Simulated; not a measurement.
# Bi4Nd2Au2, PBE with spin-orbit coupling: a self-consistent calculation at fixed positions

Program: an electronic-structure code (development build), plane waves with its own PAW datasets. The cell is a known structure type with other elements put in, at an estimated volume. It was generated, and needn't be a real material.

## Input

Lengths are in Å, energies in eV and positions fractional. Keys for the starting density, mixing and convergence are left out.

```yaml
crystal:
  lattice:
    - [4.67018137, 0.0, 0.0]
    - [0.0, 4.67018137, 0.0]
    - [0.0, 0.0, 10.02789752]
  atoms:
    - { symbol: Bi, position: [0.25, 0.25, 0.8189] }
    - { symbol: Bi, position: [0.75, 0.75, 0.1811] }
    - { symbol: Nd, position: [0.75, 0.75, 0.7615], spin: 3, spin_axis: [0.0, 0.0, 1.0] }
    - { symbol: Nd, position: [0.25, 0.25, 0.2385], spin: -3, spin_axis: [0.0, 0.0, 1.0] }
    - { symbol: Bi, position: [0.75, 0.25, 0.5] }
    - { symbol: Bi, position: [0.25, 0.75, 0.5] }
    - { symbol: Au, position: [0.75, 0.25, 0.0] }
    - { symbol: Au, position: [0.25, 0.75, 0.0] }
kpoints:
  mp_grid: { grid: [4, 4, 2], shift: [0.5, 0.5, 0.0] }
magnetization:
  noncollinear: true
  spin_orbit: true
scf:
  occupations: { method: gaussian, width: 0.0156 }
hamiltonian:
  pseudopotentials: { kind: paw_fr }
  xc: pbe
basis:
  ecutwfc: 420
```

## Result

- Free energy: -90808.1987 eV per cell, -11351.0248 eV per atom (its zero depends on the PAW datasets)
- Energy extrapolated to zero smearing: -90808.1968 eV per cell
- Valence electrons: 126
- k-points at the start of the run: 6
- Spin: spinor wavefunctions
- Total spin moment of the cell: about (0.0, 0.0, 0.0) μB

Electrons near each atom are the smooth valence density's integral over a sphere (radii in Å: Bi 1.40, Nd 1.40, Au 1.40). The spheres may overlap, only waves up to 11 Å⁻¹ are summed, and the values aren't ionic charges. The spin moments are the program's own, under a smooth weight round each atom that overlaps its neighbours', so an atom can show some of a neighbour's spin and they needn't add up to the total.

| Atom | Electrons | Spin moment (x, y, z), μB |
|---|---|---|
| Bi 1 | 12.96 | 0.00, 0.00, -0.01 |
| Bi 2 | 12.96 | 0.00, 0.00, 0.01 |
| Nd 3 | 11.52 | 0.00, 0.00, 3.01 |
| Nd 4 | 11.52 | 0.00, 0.00, -3.01 |
| Bi 5 | 12.90 | 0.00, 0.00, 0.00 |
| Bi 6 | 12.90 | 0.00, 0.00, 0.00 |
| Au 7 | 17.83 | 0.00, 0.00, 0.00 |
| Au 8 | 17.83 | 0.00, 0.00, 0.00 |

Long-wave Fourier components of the smooth valence density, as its integral over the cell times exp(-iG·r), in electrons:

| h k l | d, Å | Re | Im |
|---|---|---|---|
| 0 0 1 | 10.028 | 21.8 | 0.00 |
| 0 0 2 | 5.014 | 19.5 | 0.00 |
| 0 1 1 | 4.234 | 0.95 | 0.00 |
| 0 1 -1 | 4.234 | -0.95 | 0.00 |
| 1 0 1 | 4.234 | 0.95 | 0.00 |
| 1 0 -1 | 4.234 | -0.95 | 0.00 |
| 0 1 2 | 3.417 | 11.5 | 0.00 |
| 0 1 -2 | 3.417 | -11.5 | 0.00 |
| 1 0 2 | 3.417 | 11.5 | 0.00 |
| 1 0 -2 | 3.417 | -11.5 | 0.00 |
| 0 0 3 | 3.343 | -12.2 | 0.00 |
| 1 1 0 | 3.302 | 10.8 | 0.00 |
| 1 -1 0 | 3.302 | -10.8 | 0.00 |
| 1 1 1 | 3.137 | -0.21 | 0.00 |

This state isn't known to be the ground state. An open f shell has many self-consistent states, and a run often ends in a higher one.
